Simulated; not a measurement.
# Rh3B2Ce, PBE with spin-orbit coupling: a self-consistent calculation at fixed positions

Program: an electronic-structure code (development build), plane waves with its own PAW datasets. The cell is strained, with displaced atoms. It was generated, and needn't be a real material.

## Input

Lengths are in Å, energies in eV and positions fractional. Keys for the starting density, mixing and convergence are left out.

```yaml
crystal:
  lattice:
    - [2.671974, 4.535979, -0.006786]
    - [-2.826166, 4.625002, 0.041098]
    - [-0.027054, 0.011193, 3.21062]
  atoms:
    - { symbol: Rh, position: [0.503921, 0.502434, 0.498615], spin: 1, spin_axis: [-0.00843, 0.00349, 0.99996] }
    - { symbol: Rh, position: [0.513699, 0.987349, 0.507266], spin: -1, spin_axis: [-0.00843, 0.00349, 0.99996] }
    - { symbol: Rh, position: [0.016913, 0.48095, 0.526116], spin: 1, spin_axis: [-0.00843, 0.00349, 0.99996] }
    - { symbol: B, position: [0.350511, 0.318162, 0.005149] }
    - { symbol: B, position: [0.662152, 0.657977, 0.006541] }
    - { symbol: Ce, position: [0.989463, 0.98873, 0.004316], spin: -1, spin_axis: [-0.00843, 0.00349, 0.99996] }
kpoints:
  mp_grid: { grid: [4, 4, 6], shift: [0.0, 0.0, 0.0] }
magnetization:
  noncollinear: true
  spin_orbit: true
scf:
  occupations: { method: fermi_dirac }
hamiltonian:
  pseudopotentials: { kind: paw_fr }
  xc: pbe
basis:
  ecutwfc: 420
```

## Result

- Free energy: -26111.4614 eV per cell, -4351.9102 eV per atom (its zero depends on the PAW datasets)
- Energy extrapolated to zero smearing: -26111.3874 eV per cell
- Valence electrons: 69
- k-points at the start of the run: 96
- Spin: spinor wavefunctions
- Total spin moment of the cell: about (0.0, 0.0, -0.4) μB

Electrons near each atom are the smooth valence density's integral over a sphere (radii in Å: Rh 1.40, B 1.15, Ce 1.40). The spheres may overlap, only waves up to 11 Å⁻¹ are summed, and the values aren't ionic charges. The spin moments are the program's own, under a smooth weight round each atom that overlaps its neighbours', so an atom can show some of a neighbour's spin and they needn't add up to the total.

| Atom | Electrons | Spin moment (x, y, z), μB |
|---|---|---|
| Rh 1 | 16.71 | 0.00, 0.00, 0.01 |
| Rh 2 | 16.60 | 0.00, 0.00, 0.02 |
| Rh 3 | 16.58 | 0.00, 0.00, 0.01 |
| B 4 | 2.93 | 0.00, 0.00, 0.00 |
| B 5 | 2.96 | 0.00, 0.00, 0.00 |
| Ce 6 | 9.43 | 0.01, 0.00, -0.36 |

Long-wave Fourier components of the smooth valence density, as its integral over the cell times exp(-iG·r), in electrons:

| h k l | d, Å | Re | Im |
|---|---|---|---|
| 0 1 0 | 4.782 | -8.13 | 0.06 |
| 1 0 0 | 4.645 | -8.49 | 0.68 |
| 1 1 0 | 4.579 | -8.11 | 0.34 |
| 0 0 1 | 3.210 | -25.6 | 2.02 |
| 1 -1 0 | 2.748 | -3.52 | 3.51 |
| 1 2 0 | 2.707 | -4.05 | 2.16 |
| 0 1 1 | 2.688 | 12.3 | -0.71 |
| 1 0 -1 | 2.654 | 11.9 | -0.94 |
| 0 1 -1 | 2.643 | 11.7 | 1.48 |
| 1 1 1 | 2.637 | 11.9 | -1.26 |
| 2 1 0 | 2.632 | -4.05 | 1.34 |
| 1 0 1 | 2.627 | 12.0 | 1.38 |
| 1 1 -1 | 2.620 | 11.7 | 3.01 |
| 0 2 0 | 2.391 | 27.0 | 3.35 |

This state isn't known to be the ground state. An open f shell has many self-consistent states, and a run often ends in a higher one.
